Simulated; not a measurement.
# La4Se8Ga, r2SCAN: a self-consistent calculation at fixed positions

Program: an electronic-structure code (development build), plane waves with its own PAW datasets. The cell is a known structure type with other elements put in, at an estimated volume. It was generated, and needn't be a real material.

## Input

Lengths are in Å, energies in eV and positions fractional. Keys for the starting density, mixing and convergence are left out.

```yaml
crystal:
  lattice:
    - [0.0, 5.48787, 5.48787]
    - [5.48787, 0.0, 5.48787]
    - [5.48787, 5.48787, 0.0]
  atoms:
    - { symbol: La, position: [0.603, 0.603, 0.603] }
    - { symbol: La, position: [0.191, 0.603, 0.603] }
    - { symbol: La, position: [0.603, 0.603, 0.191] }
    - { symbol: La, position: [0.603, 0.191, 0.603] }
    - { symbol: Se, position: [0.8655, 0.8655, 0.8655] }
    - { symbol: Se, position: [0.4035, 0.8655, 0.8655] }
    - { symbol: Se, position: [0.8655, 0.8655, 0.4035] }
    - { symbol: Se, position: [0.8655, 0.4035, 0.8655] }
    - { symbol: Se, position: [0.3621, 0.3621, 0.3621] }
    - { symbol: Se, position: [0.9137, 0.3621, 0.3621] }
    - { symbol: Se, position: [0.3621, 0.3621, 0.9137] }
    - { symbol: Se, position: [0.3621, 0.9137, 0.3621] }
    - { symbol: Ga, position: [0.0, 0.0, 0.0] }
kpoints:
  mp_grid: { grid: [3, 3, 3], shift: [0.0, 0.0, 0.0] }
magnetization:
  spin_polarized: false
scf:
  occupations: { method: fermi_dirac, width: 0.021 }
  lower_state_search: "off"
hamiltonian:
  pseudopotentials: { kind: paw }
  xc: r2scan
basis:
  ecutwfc: 500
```

## Result

- Free energy: -72686.1278 eV per cell, -5591.2406 eV per atom (its zero depends on the PAW datasets)
- Energy extrapolated to zero smearing: -72686.1158 eV per cell
- Valence electrons: 185
- k-points at the start of the run: 4
- Spin: not polarised

Electrons near each atom are the smooth valence density's integral over a sphere (radii in Å: La 1.40, Se 1.40, Ga 1.40). The spheres may overlap, only waves up to 11 Å⁻¹ are summed, and the values aren't ionic charges.

| Atom | Electrons |
|---|---|
| La 1 | 8.50 |
| La 2 | 8.50 |
| La 3 | 8.50 |
| La 4 | 8.50 |
| Se 5 | 15.17 |
| Se 6 | 15.17 |
| Se 7 | 15.17 |
| Se 8 | 15.17 |
| Se 9 | 15.29 |
| Se 10 | 15.29 |
| Se 11 | 15.29 |
| Se 12 | 15.29 |
| Ga 13 | 11.76 |

Long-wave Fourier components of the smooth valence density, as its integral over the cell times exp(-iG·r), in electrons:

| h k l | d, Å | Re | Im |
|---|---|---|---|
| 1 1 1 | 6.337 | -4.27 | -5.89 |
| 0 1 0 | 6.337 | -4.27 | 5.89 |
| 1 0 0 | 6.337 | -4.27 | 5.89 |
| 0 0 1 | 6.337 | -4.27 | 5.89 |
| 0 1 1 | 5.488 | 3.94 | 0.00 |
| 1 0 1 | 5.488 | 3.94 | 0.00 |
| 1 1 0 | 5.488 | 3.94 | 0.00 |
| 1 1 2 | 3.881 | 13.7 | 0.00 |
| 1 2 1 | 3.881 | 13.7 | 0.00 |
| 1 -1 0 | 3.881 | 13.7 | 0.00 |
| 2 1 1 | 3.881 | 13.7 | 0.00 |
| 0 1 -1 | 3.881 | 13.7 | 0.00 |
| 1 0 -1 | 3.881 | 13.7 | 0.00 |
| 0 2 1 | 3.309 | 13.6 | 7.13 |

This state isn't known to be the ground state.
